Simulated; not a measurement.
# V2Zr2Te2, r2SCAN: a self-consistent calculation at fixed positions

Program: an electronic-structure code (development build), plane waves with its own PAW datasets. The cell is a known structure type with other elements put in, at an estimated volume. It was generated, and needn't be a real material.

## Input

Lengths are in Å, energies in eV and positions fractional. Keys for the starting density, mixing and convergence are left out.

```yaml
crystal:
  lattice:
    - [3.682564, 0.0, 0.0]
    - [0.0, 3.682564, 0.0]
    - [0.0, 0.0, 9.474723]
  atoms:
    - { symbol: V, position: [0.0, 0.0, 0.0] }
    - { symbol: V, position: [0.5, 0.5, 0.0] }
    - { symbol: Zr, position: [0.0, 0.5, 0.225] }
    - { symbol: Zr, position: [0.5, 0.0, 0.775] }
    - { symbol: Te, position: [0.0, 0.5, 0.636] }
    - { symbol: Te, position: [0.5, 0.0, 0.364] }
kpoints:
  mp_grid: { grid: [5, 5, 2], shift: [0.5, 0.5, 0.0] }
magnetization:
  spin_polarized: false
scf:
  occupations: { method: fermi_dirac }
  lower_state_search: "off"
hamiltonian:
  pseudopotentials: { kind: paw }
  xc: r2scan
basis:
  ecutwfc: 500
```

## Result

- Free energy: -28214.1477 eV per cell, -4702.3580 eV per atom (its zero depends on the PAW datasets)
- Energy extrapolated to zero smearing: -28214.0196 eV per cell
- Valence electrons: 82
- k-points at the start of the run: 12
- Spin: not polarised

Electrons near each atom are the smooth valence density's integral over a sphere (radii in Å: V 1.40, Zr 1.40, Te 1.40). The spheres may overlap, only waves up to 11 Å⁻¹ are summed, and the values aren't ionic charges.

| Atom | Electrons |
|---|---|
| V 1 | 12.32 |
| V 2 | 12.32 |
| Zr 3 | 10.14 |
| Zr 4 | 10.14 |
| Te 5 | 14.24 |
| Te 6 | 14.24 |

Long-wave Fourier components of the smooth valence density, as its integral over the cell times exp(-iG·r), in electrons:

| h k l | d, Å | Re | Im |
|---|---|---|---|
| 0 0 1 | 9.475 | 8.44 | 0.00 |
| 0 0 2 | 4.737 | 1.28 | 0.00 |
| 0 1 1 | 3.432 | 0.00 | -2.37 |
| 0 1 -1 | 3.432 | 0.00 | 2.37 |
| 1 0 1 | 3.432 | 0.00 | 2.37 |
| 1 0 -1 | 3.432 | 0.00 | -2.37 |
| 0 0 3 | 3.158 | 28.0 | 0.00 |
| 0 1 2 | 2.907 | 0.00 | 21.7 |
| 0 1 -2 | 2.907 | 0.00 | -21.7 |
| 1 0 2 | 2.907 | 0.00 | -21.7 |
| 1 0 -2 | 2.907 | 0.00 | 21.7 |
| 1 1 0 | 2.604 | -11.4 | 0.00 |
| 1 -1 0 | 2.604 | -11.4 | 0.00 |
| 1 1 1 | 2.511 | 23.1 | 0.00 |

This state isn't known to be the ground state.
